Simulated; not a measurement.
# NaScSe2, a composed functional: a self-consistent calculation at fixed positions

Program: an electronic-structure code (development build), plane waves with its own PAW datasets. The cell is strained, with displaced atoms. It was generated, and needn't be a real material.

## Input

Lengths are in Å, energies in eV and positions fractional. Keys for the starting density, mixing and convergence are left out.

```yaml
crystal:
  lattice:
    - [1.933553, 3.321405, -0.012369]
    - [-2.020544, 3.371629, -0.075171]
    - [0.139609, -2.320026, 7.104746]
  atoms:
    - { symbol: Na, position: [0.975157, 0.007224, 0.990904] }
    - { symbol: Sc, position: [0.50971, 0.446971, 0.488082] }
    - { symbol: Se, position: [0.200825, 0.259171, 0.705846] }
    - { symbol: Se, position: [0.785609, 0.729384, 0.288009] }
kpoints:
  mp_grid: { grid: [3, 3, 2], shift: [0, 0, 0] }
magnetization:
  spin_polarized: false
scf:
  occupations: { method: fermi_dirac }
hamiltonian:
  pseudopotentials: { kind: paw }
  xc:
    exchange: pbe
    correlation: pbe
    exx: { coeff: 0.197, omega: 0.133 }
basis:
  ecutwfc: 420
```

## Result

The hybrid ran on the mesh above. Its free energy and density were then corrected to a 5×5×3 mesh, by adding the change that a PBE run showed between the two meshes.

- Free energy: -14569.6990 eV per cell, -3642.4248 eV per atom (its zero depends on the PAW datasets)
- Valence electrons: 52
- k-points at the start of the run: 10
- Spin: not polarised

Electrons near each atom are the smooth valence density's integral over a sphere (radii in Å: Na 1.40, Sc 1.40, Se 1.40). The spheres may overlap, only waves up to 11 Å⁻¹ are summed, and the values aren't ionic charges.

| Atom | Electrons |
|---|---|
| Na 1 | 8.22 |
| Sc 2 | 9.50 |
| Se 3 | 15.15 |
| Se 4 | 15.19 |

Long-wave Fourier components of the smooth valence density, as its integral over the cell times exp(-iG·r), in electrons:

| h k l | d, Å | Re | Im |
|---|---|---|---|
| 0 0 1 | 7.071 | -8.90 | -0.37 |
| 0 0 2 | 3.536 | -7.02 | 1.05 |
| 0 1 0 | 3.375 | -1.72 | -2.63 |
| 1 0 0 | 3.331 | 6.27 | 1.76 |
| 1 1 -1 | 3.317 | 2.29 | -0.84 |
| 0 1 -1 | 3.312 | -8.51 | 0.67 |
| 1 0 -1 | 3.195 | -9.53 | -0.76 |
| 1 1 0 | 3.167 | -9.24 | 0.76 |
| 1 1 -2 | 2.862 | 32.4 | 1.50 |
| 1 0 1 | 2.860 | 30.6 | 2.60 |
| 0 1 1 | 2.835 | 32.7 | 3.58 |
| 0 1 -2 | 2.726 | 12.4 | -2.13 |
| 1 0 -2 | 2.619 | 5.78 | 1.45 |
| 1 1 1 | 2.595 | 9.21 | -0.03 |

This state isn't known to be the ground state.
